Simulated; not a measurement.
# Ti2N2In2, PBE: a self-consistent calculation at fixed positions

Program: an electronic-structure code (development build), plane waves with its own PAW datasets. The cell is a known structure type with other elements put in, at an estimated volume. It was generated, and needn't be a real material.

## Input

Lengths are in Å, energies in eV and positions fractional. Keys for the starting density, mixing and convergence are left out.

```yaml
crystal:
  lattice:
    - [3.81133051, 0.0, 0.0]
    - [0.0, 3.25035572, 0.0]
    - [0.0, 0.0, 8.08658146]
  atoms:
    - { symbol: Ti, position: [0.0, 0.5, 0.08], spin: 1, spin_axis: [-0.65832, -0.46327, -0.5933] }
    - { symbol: Ti, position: [0.5, 0.0, 0.92], spin: 1, spin_axis: [-0.81494, 0.57768, 0.04651] }
    - { symbol: "N", position: [0.0, 0.0, 0.95] }
    - { symbol: "N", position: [0.5, 0.5, 0.05] }
    - { symbol: In, position: [0.0, 0.0, 0.33] }
    - { symbol: In, position: [0.5, 0.5, 0.67] }
kpoints:
  mp_grid: { grid: [5, 6, 3], shift: [0.0, 0.0, 0.5] }
magnetization:
  noncollinear: true
  spin_orbit: false
scf:
  occupations: { method: fermi_dirac }
hamiltonian:
  pseudopotentials: { kind: paw }
  xc: pbe
basis:
  ecutwfc: 420
```

## Result

- Free energy: -16965.4000 eV per cell, -2827.5667 eV per atom (its zero depends on the PAW datasets)
- Energy extrapolated to zero smearing: -16965.3651 eV per cell
- Valence electrons: 60
- k-points at the start of the run: 24
- Spin: spinor wavefunctions, with every site's spin moment under 0.01 μB

Electrons near each atom are the smooth valence density's integral over a sphere (radii in Å: Ti 1.40, N 1.02, In 1.40). The spheres may overlap, only waves up to 11 Å⁻¹ are summed, and the values aren't ionic charges.

| Atom | Electrons |
|---|---|
| Ti 1 | 12.26 |
| Ti 2 | 12.26 |
| N 3 | 5.15 |
| N 4 | 5.15 |
| In 5 | 11.50 |
| In 6 | 11.50 |

Long-wave Fourier components of the smooth valence density, as its integral over the cell times exp(-iG·r), in electrons:

| h k l | d, Å | Re | Im |
|---|---|---|---|
| 0 0 1 | 8.087 | 17.0 | 0.00 |
| 0 0 2 | 4.043 | 6.06 | 0.00 |
| 1 0 1 | 3.448 | 0.00 | -20.3 |
| 1 0 -1 | 3.448 | 0.00 | 20.3 |
| 0 1 1 | 3.016 | 0.00 | -3.92 |
| 0 1 -1 | 3.016 | 0.00 | 3.92 |
| 1 0 2 | 2.773 | 0.00 | 4.04 |
| 1 0 -2 | 2.773 | 0.00 | -4.04 |
| 0 0 3 | 2.696 | 18.2 | 0.00 |
| 0 1 2 | 2.533 | 0.00 | 24.7 |
| 0 1 -2 | 2.533 | 0.00 | -24.7 |
| 1 1 0 | 2.473 | 5.87 | 0.00 |
| 1 -1 0 | 2.473 | 5.87 | 0.00 |
| 1 1 1 | 2.365 | -10.7 | 0.00 |

This state isn't known to be the ground state.
